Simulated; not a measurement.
# Ti2F6, r2SCAN +U: a self-consistent calculation at fixed positions

Program: an electronic-structure code (development build), plane waves with its own PAW datasets. The cell is a known structure type with other elements put in, at an estimated volume. It was generated, and needn't be a real material.

## Input

Lengths are in Å, energies in eV and positions fractional. Keys for the starting density, mixing and convergence are left out.

```yaml
crystal:
  lattice:
    - [2.44501961, 4.23489495, 0.0]
    - [-2.44501961, 4.23489495, 0.0]
    - [-2.44501961, 1.41162793, 4.63117902]
  atoms:
    - { symbol: Ti, position: [0.0, 0.0, 0.0] }
    - { symbol: Ti, position: [0.5, 0.0, 0.5] }
    - { symbol: F, position: [0.0983, 0.1517, 0.25] }
    - { symbol: F, position: [0.75, 0.8483, 0.25] }
    - { symbol: F, position: [0.4017, 0.5, 0.25] }
    - { symbol: F, position: [0.9017, 0.8483, 0.75] }
    - { symbol: F, position: [0.25, 0.1517, 0.75] }
    - { symbol: F, position: [0.5983, 0.5, 0.75] }
kpoints:
  mp_grid: { grid: [5, 5, 4], shift: [0.0, 0.5, 0.5] }
magnetization:
  spin_polarized: true
scf:
  occupations: { method: gaussian, width: 0.1154 }
hamiltonian:
  pseudopotentials: { kind: paw }
  xc: r2scan
  hubbard:
    projectors: all-electron-ortho-atomic
    sites: [{ species: Ti, l: d, u_eff: 3.74 }]
total_charge: -2
basis:
  ecutwfc: 500
```

## Result

- Free energy: -9858.5234 eV per cell, -1232.3154 eV per atom (its zero depends on the PAW datasets)
- Energy extrapolated to zero smearing: -9858.5234 eV per cell
- Valence electrons: 68
- k-points at the start of the run: 30
- Spin: collinear
- Total spin moment of the cell: about 4.0 μB

Electrons near each atom are the smooth valence density's integral over a sphere (radii in Å: Ti 1.40, F 0.96). The spheres may overlap, only waves up to 11 Å⁻¹ are summed, and the values aren't ionic charges. The spin moments are the program's own, from other spheres that don't overlap.

| Atom | Electrons | Spin moment, μB |
|---|---|---|
| Ti 1 | 12.02 | 1.34 |
| Ti 2 | 12.02 | 1.34 |
| F 3 | 6.87 | 0.03 |
| F 4 | 6.87 | 0.03 |
| F 5 | 6.87 | 0.03 |
| F 6 | 6.87 | 0.03 |
| F 7 | 6.87 | 0.03 |
| F 8 | 6.87 | 0.03 |

Long-wave Fourier components of the smooth valence density, as its integral over the cell times exp(-iG·r), in electrons:

| h k l | d, Å | Re | Im |
|---|---|---|---|
| 0 1 0 | 3.616 | 18.6 | 0.00 |
| 1 1 1 | 3.616 | 18.6 | 0.00 |
| 1 0 -1 | 3.616 | 18.6 | 0.00 |
| 0 1 2 | 2.686 | 12.1 | 0.00 |
| 1 1 -1 | 2.686 | 12.1 | 0.00 |
| 1 0 1 | 2.686 | 12.1 | 0.00 |
| 1 2 1 | 2.445 | -2.09 | 0.00 |
| 1 -1 -1 | 2.445 | -2.09 | 0.00 |
| 2 1 0 | 2.445 | -2.09 | 0.00 |
| 0 0 2 | 2.316 | -15.9 | 0.00 |
| 1 2 0 | 2.162 | -22.5 | 0.00 |
| 1 2 2 | 2.162 | 22.5 | 0.00 |
| 1 -1 0 | 2.162 | 22.5 | 0.00 |
| 1 -1 -2 | 2.162 | -22.5 | 0.00 |

This state isn't known to be the ground state.
